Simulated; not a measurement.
# F5Rb2KCr, LDA: a self-consistent calculation at fixed positions

Program: an electronic-structure code (development build), plane waves with its own PAW datasets. The cell is a crystal's, with a point defect. It was generated, and needn't be a real material.

## Input

Lengths are in Å, energies in eV and positions fractional. Keys for the starting density, mixing and convergence are left out.

```yaml
crystal:
  lattice:
    - [-0.103939, 4.380908, 4.50738]
    - [4.373748, 0.194419, 4.209022]
    - [4.529829, 4.238631, 0.038338]
  atoms:
    - { symbol: F, position: [0.776227, 0.211218, 0.225038] }
    - { symbol: F, position: [0.170487, 0.802918, 0.230111] }
    - { symbol: F, position: [0.244876, 0.784137, 0.726464] }
    - { symbol: F, position: [0.242674, 0.253462, 0.736419] }
    - { symbol: F, position: [0.784497, 0.777316, 0.216046] }
    - { symbol: Rb, position: [0.268659, 0.23181, 0.252806] }
    - { symbol: Rb, position: [0.773762, 0.726831, 0.756307] }
    - { symbol: K, position: [0.471759, 0.521152, 0.485153] }
    - { symbol: Cr, position: [0.024263, 0.992858, 0.966403] }
kpoints:
  mp_grid: { grid: [4, 4, 4], shift: [0.5, 0.0, 0.5] }
magnetization:
  spin_polarized: false
scf:
  occupations: { method: fermi_dirac }
  lower_state_search: "off"
hamiltonian:
  pseudopotentials: { kind: paw }
  xc: lda
total_charge: -1
basis:
  ecutwfc: 420
```

## Result

- Free energy: -15128.0706 eV per cell, -1680.8967 eV per atom (its zero depends on the PAW datasets)
- Energy extrapolated to zero smearing: -15127.8718 eV per cell
- Valence electrons: 77
- k-points at the start of the run: 32
- Spin: not polarised

Electrons near each atom are the smooth valence density's integral over a sphere (radii in Å: F 0.96, Rb 1.40, K 1.40, Cr 1.40). The spheres may overlap, only waves up to 11 Å⁻¹ are summed, and the values aren't ionic charges.

| Atom | Electrons |
|---|---|
| F 1 | 6.67 |
| F 2 | 6.78 |
| F 3 | 6.70 |
| F 4 | 6.71 |
| F 5 | 6.69 |
| Rb 6 | 7.48 |
| Rb 7 | 7.48 |
| K 8 | 8.13 |
| Cr 9 | 14.03 |

Long-wave Fourier components of the smooth valence density, as its integral over the cell times exp(-iG·r), in electrons:

| h k l | d, Å | Re | Im |
|---|---|---|---|
| 1 0 0 | 5.228 | 11.2 | -8.84 |
| 1 1 1 | 5.074 | 10.2 | -5.75 |
| 0 0 1 | 4.992 | 6.38 | -4.40 |
| 0 1 0 | 4.767 | 10.6 | 7.24 |
| 0 1 1 | 4.497 | 12.5 | -1.35 |
| 1 1 0 | 4.323 | 12.6 | 1.76 |
| 1 0 1 | 4.202 | 25.6 | 2.56 |
| 1 0 -1 | 3.214 | 6.92 | 3.18 |
| 2 1 1 | 3.140 | 19.8 | -2.57 |
| 1 1 2 | 3.095 | 18.0 | 0.00 |
| 1 -1 0 | 3.047 | 19.1 | -5.58 |
| 1 2 1 | 3.028 | 7.32 | 2.17 |
| 0 1 -1 | 2.901 | 16.8 | 2.11 |
| 1 -1 -1 | 2.740 | 4.75 | -7.80 |

This state isn't known to be the ground state.
